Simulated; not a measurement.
# O6Ba2B2Ca, PBE: a self-consistent calculation at fixed positions

Program: an electronic-structure code (development build), plane waves with its own PAW datasets. The cell is disordered. It was generated, and needn't be a real material.

## Input

Lengths are in Å, energies in eV and positions fractional. Keys for the starting density, mixing and convergence are left out.

```yaml
crystal:
  lattice:
    - [6.849715, -0.949309, 0.50734]
    - [-0.654816, 5.72877, 0.501133]
    - [-1.081331, -0.483362, 4.238465]
  atoms:
    - { symbol: O, position: [0.257332, 0.391671, 0.066916] }
    - { symbol: O, position: [0.903811, 0.476099, 0.673256] }
    - { symbol: Ba, position: [0.486249, 0.374628, 0.61669] }
    - { symbol: Ba, position: [0.865543, 0.189886, 0.167785] }
    - { symbol: O, position: [0.7908, 0.630395, 0.348857] }
    - { symbol: O, position: [0.134702, 0.605744, 0.906628] }
    - { symbol: O, position: [0.523059, 0.916128, 0.564928] }
    - { symbol: O, position: [0.100978, 0.27364, 0.72443] }
    - { symbol: B, position: [0.233699, 0.039808, 0.936426] }
    - { symbol: B, position: [0.413503, 0.770348, 0.910344] }
    - { symbol: Ca, position: [0.155049, 0.80645, 0.416956] }
kpoints:
  mp_grid: { grid: [3, 3, 4], shift: [0.0, 0.0, 0.5] }
magnetization:
  spin_polarized: false
scf:
  occupations: { method: fermi_dirac }
  lower_state_search: "off"
hamiltonian:
  pseudopotentials: { kind: paw }
  xc: pbe
basis:
  ecutwfc: 420
```

## Result

- Free energy: -17419.6761 eV per cell, -1583.6069 eV per atom (its zero depends on the PAW datasets)
- Energy extrapolated to zero smearing: -17419.5710 eV per cell
- Valence electrons: 72
- k-points at the start of the run: 18
- Spin: not polarised

Electrons near each atom are the smooth valence density's integral over a sphere (radii in Å: O 0.95, Ba 1.40, B 1.15, Ca 1.40). The spheres may overlap, only waves up to 11 Å⁻¹ are summed, and the values aren't ionic charges.

| Atom | Electrons |
|---|---|
| O 1 | 5.48 |
| O 2 | 5.44 |
| Ba 3 | 7.45 |
| Ba 4 | 7.39 |
| O 5 | 5.43 |
| O 6 | 5.49 |
| O 7 | 5.47 |
| O 8 | 5.50 |
| B 9 | 2.39 |
| B 10 | 2.28 |
| Ca 11 | 8.59 |

Long-wave Fourier components of the smooth valence density, as the integral over the cell of the density times exp(-iG·r), in electrons:

| h k l | d, Å | Re | Im |
|---|---|---|---|
| 1 0 0 | 6.641 | 8.76 | -9.38 |
| 0 1 0 | 5.614 | -10.8 | -1.53 |
| 1 -1 0 | 4.918 | -8.30 | 1.01 |
| 0 0 1 | 4.343 | -6.39 | 5.30 |
| 1 0 -1 | 3.938 | -1.12 | -4.96 |
| 1 1 0 | 3.850 | -4.79 | -2.18 |
| 0 1 -1 | 3.498 | -8.58 | -2.48 |
| 1 -1 -1 | 3.406 | 5.24 | 15.2 |
| 1 0 1 | 3.393 | 9.46 | -8.66 |
| 0 1 1 | 3.375 | 1.89 | -11.8 |
| 2 0 0 | 3.321 | -1.22 | -3.14 |
| 2 -1 0 | 3.223 | -2.66 | -1.06 |
| 1 -1 1 | 3.123 | -1.25 | 6.82 |
| 1 1 -1 | 3.068 | -1.43 | 12.9 |

This state isn't known to be the ground state.
